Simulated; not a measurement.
# H2Cl2, PBE: a self-consistent calculation at fixed positions

Program: an electronic-structure code (development build), plane waves with its own PAW datasets. The cell is strained, with displaced atoms. It was generated, and needn't be a real material.

## Input

Lengths are in Å, energies in eV and positions fractional. Keys for the starting density, mixing and convergence are left out.

```yaml
crystal:
  lattice:
    - [-2.46644, 0.006922, 2.76559]
    - [2.505969, 0.023758, 2.800412]
    - [0.017907, 5.305711, 0.028745]
  atoms:
    - { symbol: H, position: [0.050224, 0.971793, 0.034235] }
    - { symbol: H, position: [0.513549, 0.426386, 0.513029] }
    - { symbol: Cl, position: [0.95856, 0.978686, 0.482859] }
    - { symbol: Cl, position: [0.4991, 0.522985, 0.946301] }
kpoints:
  mp_grid: { grid: [5, 5, 4], shift: [0.0, 0.5, 0.5] }
magnetization:
  spin_polarized: false
scf:
  occupations: { method: fermi_dirac }
  lower_state_search: "off"
hamiltonian:
  pseudopotentials: { kind: paw }
  xc: pbe
basis:
  ecutwfc: 420
```

## Result

- Free energy: -2187.3194 eV per cell, -546.8299 eV per atom (its zero depends on the PAW datasets)
- Energy extrapolated to zero smearing: -2187.3181 eV per cell
- Valence electrons: 16
- k-points at the start of the run: 50
- Spin: not polarised

Electrons near each atom are the smooth valence density's integral over a sphere (radii in Å: H 0.66, Cl 1.28). The spheres may overlap, only waves up to 11 Å⁻¹ are summed, and the values aren't ionic charges.

| Atom | Electrons |
|---|---|
| H 1 | 0.32 |
| H 2 | 0.32 |
| Cl 3 | 5.97 |
| Cl 4 | 5.97 |

Long-wave Fourier components of the smooth valence density, as its integral over the cell times exp(-iG·r), in electrons:

| h k l | d, Å | Re | Im |
|---|---|---|---|
| 0 0 1 | 5.305 | -0.29 | 1.15 |
| 0 1 0 | 3.734 | 0.07 | 1.07 |
| 1 0 0 | 3.682 | -0.18 | 0.98 |
| 0 1 1 | 3.071 | -6.11 | -1.37 |
| 0 1 -1 | 3.036 | -5.82 | 2.04 |
| 1 0 1 | 3.028 | -5.70 | -2.84 |
| 1 0 -1 | 3.022 | -5.88 | 0.54 |
| 1 1 0 | 2.783 | 6.50 | 0.83 |
| 0 0 2 | 2.653 | 5.63 | 2.08 |
| 1 -1 0 | 2.486 | 5.49 | 0.28 |
| 1 1 1 | 2.475 | 0.25 | -0.88 |
| 1 1 -1 | 2.453 | -0.15 | -1.86 |
| 1 -1 -1 | 2.257 | -0.02 | -0.38 |
| 1 -1 1 | 2.245 | -0.21 | 0.46 |

This state isn't known to be the ground state.
